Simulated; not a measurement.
# SiCd4As3, a composed functional: a self-consistent calculation at fixed positions

Program: an electronic-structure code (development build), plane waves with its own PAW datasets. The cell is a known structure type with other elements put in, then strained and with its atoms displaced. It was generated, and needn't be a real material.

## Input

Lengths are in Å, energies in eV and positions fractional. Keys for the starting density, mixing and convergence are left out.

```yaml
crystal:
  lattice:
    - [4.114173, 0.135532, -0.121096]
    - [-1.939712, 3.407314, 0.201271]
    - [-2.351207, 1.537758, 12.137722]
  atoms:
    - { symbol: Si, position: [0.501781, 0.554937, 0.518135] }
    - { symbol: Cd, position: [0.077329, 0.896872, 0.264143] }
    - { symbol: Cd, position: [0.818569, 0.985988, 0.754012] }
    - { symbol: Cd, position: [0.295081, 0.696757, 0.915422] }
    - { symbol: Cd, position: [0.689861, 0.287616, 0.08722] }
    - { symbol: As, position: [0.204299, 0.819165, 0.676867] }
    - { symbol: As, position: [0.797807, 0.146372, 0.320664] }
    - { symbol: As, position: [0.042919, 0.028419, 0.998775] }
kpoints:
  mp_grid: { grid: [3, 3, 1], shift: [0, 0, 0] }
magnetization:
  spin_polarized: false
scf:
  occupations: { method: fermi_dirac }
hamiltonian:
  pseudopotentials: { kind: paw }
  xc:
    exchange: pbe
    correlation: pbe
    exx: { coeff: 0.351, omega: 0.282 }
basis:
  ecutwfc: 420
```

## Result

The hybrid ran on the mesh above. Its free energy and density were then corrected to a 5×5×2 mesh, by adding the change that a PBE run showed between the two meshes.

- Free energy: -48242.7601 eV per cell, -6030.3450 eV per atom (its zero depends on the PAW datasets)
- Valence electrons: 129
- k-points at the start of the run: 5
- Spin: not polarised

Electrons near each atom are the smooth valence density's integral over a sphere (radii in Å: Si 1.40, Cd 1.40, As 1.40). The spheres may overlap, only waves up to 11 Å⁻¹ are summed, and the values aren't ionic charges.

| Atom | Electrons |
|---|---|
| Si 1 | 2.55 |
| Cd 2 | 19.20 |
| Cd 3 | 19.03 |
| Cd 4 | 19.03 |
| Cd 5 | 18.93 |
| As 6 | 14.26 |
| As 7 | 14.48 |
| As 8 | 14.54 |

Long-wave Fourier components of the smooth valence density, as its integral over the cell times exp(-iG·r), in electrons:

| h k l | d, Å | Re | Im |
|---|---|---|---|
| 0 0 1 | 11.985 | 30.2 | 0.20 |
| 0 0 2 | 5.993 | -19.1 | 3.12 |
| 0 0 3 | 3.995 | 34.7 | 0.98 |
| 1 0 0 | 3.619 | 25.7 | 3.12 |
| 1 0 -1 | 3.578 | -13.2 | 3.98 |
| 0 1 1 | 3.451 | -24.3 | -3.65 |
| 1 -1 -1 | 3.439 | 15.3 | -0.30 |
| 0 1 0 | 3.419 | 38.7 | 9.31 |
| 1 0 1 | 3.362 | 12.9 | -8.48 |
| 1 -1 0 | 3.310 | -12.6 | 0.55 |
| 1 -1 -2 | 3.302 | 21.6 | -4.35 |
| 1 0 -2 | 3.265 | -25.4 | -14.2 |
| 0 1 2 | 3.222 | -37.3 | -8.00 |
| 0 1 -1 | 3.146 | 21.8 | -4.10 |

This state isn't known to be the ground state.
